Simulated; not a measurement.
# F6VHf, PBE +U: a self-consistent calculation at fixed positions

Program: an electronic-structure code (development build), plane waves with its own PAW datasets. The cell is strained, with displaced atoms. It was generated, and needn't be a real material.

## Input

Lengths are in Å, energies in eV and positions fractional. Keys for the starting density, mixing and convergence are left out.

```yaml
crystal:
  lattice:
    - [-0.002481, 3.931388, 3.927747]
    - [3.930256, 0.001844, 3.923422]
    - [3.930718, 3.927526, 0.001381]
  atoms:
    - { symbol: F, position: [0.253171, 0.287552, 0.732789] }
    - { symbol: F, position: [0.781363, 0.749918, 0.228107] }
    - { symbol: F, position: [0.774549, 0.24113, 0.239061] }
    - { symbol: F, position: [0.250826, 0.761484, 0.750717] }
    - { symbol: F, position: [0.220948, 0.749362, 0.281146] }
    - { symbol: F, position: [0.744566, 0.24986, 0.742732] }
    - { symbol: V, position: [0.505438, 0.554951, 0.476175], spin: -1.0 }
    - { symbol: Hf, position: [0.011173, 0.004589, 0.993425] }
kpoints:
  mp_grid: { grid: [4, 4, 4], shift: [0.5, 0.5, 0.0] }
magnetization:
  spin_polarized: true
scf:
  occupations: { method: fermi_dirac }
  lower_state_search: "off"
hamiltonian:
  pseudopotentials: { kind: paw }
  xc: pbe
  hubbard:
    projectors: all-electron-ortho-atomic
    sites: [{ species: V, l: d, u: 1.97, j: 0.94 }]
total_charge: -1
basis:
  ecutwfc: 420
```

## Result

- Free energy: -23482.5660 eV per cell, -2935.3207 eV per atom (its zero depends on the PAW datasets)
- Valence electrons: 82
- Spin: collinear
- Total spin moment of the cell: about -2.5 μB

Electrons near each atom are the smooth valence density's integral over a sphere (radii in Å: F 0.96, V 1.40, Hf 1.40). The spheres may overlap, only waves up to 11 Å⁻¹ are summed, and the values aren't ionic charges. The spin moments are the program's own, from other spheres that don't overlap.

| Atom | Electrons | Spin moment, μB |
|---|---|---|
| F 1 | 6.78 | 0.00 |
| F 2 | 6.89 | -0.02 |
| F 3 | 6.82 | -0.01 |
| F 4 | 6.87 | -0.02 |
| F 5 | 6.84 | -0.01 |
| F 6 | 6.79 | -0.01 |
| V 7 | 13.05 | -1.95 |
| Hf 8 | 25.13 | 0.12 |

Eigenvalues of the Hubbard occupation matrices (spin up; spin down):

- V 7 3d: 0.05 0.06 0.08 0.12 0.14; 0.12 0.13 0.98 0.98 0.99

Long-wave Fourier components of the smooth valence density, as its integral over the cell times exp(-iG·r), in electrons:

| h k l | d, Å | Re | Im |
|---|---|---|---|
| 1 0 0 | 4.540 | 13.7 | -1.23 |
| 1 1 1 | 4.536 | 10.2 | 1.10 |
| 0 0 1 | 4.534 | 10.0 | -0.46 |
| 0 1 0 | 4.534 | 10.7 | 2.99 |
| 0 1 1 | 3.932 | 41.7 | -2.77 |
| 1 0 1 | 3.929 | 41.8 | -0.28 |
| 1 1 0 | 3.925 | 41.3 | -2.58 |
| 1 -1 0 | 2.780 | 13.5 | 1.52 |
| 1 0 -1 | 2.779 | 13.8 | 2.15 |
| 2 1 1 | 2.779 | 13.8 | -4.91 |
| 1 1 2 | 2.778 | 14.2 | -0.07 |
| 1 2 1 | 2.777 | 13.1 | -2.45 |
| 0 1 -1 | 2.775 | 13.4 | -3.69 |
| 1 -1 -1 | 2.372 | 9.76 | -2.07 |

This state isn't known to be the ground state.
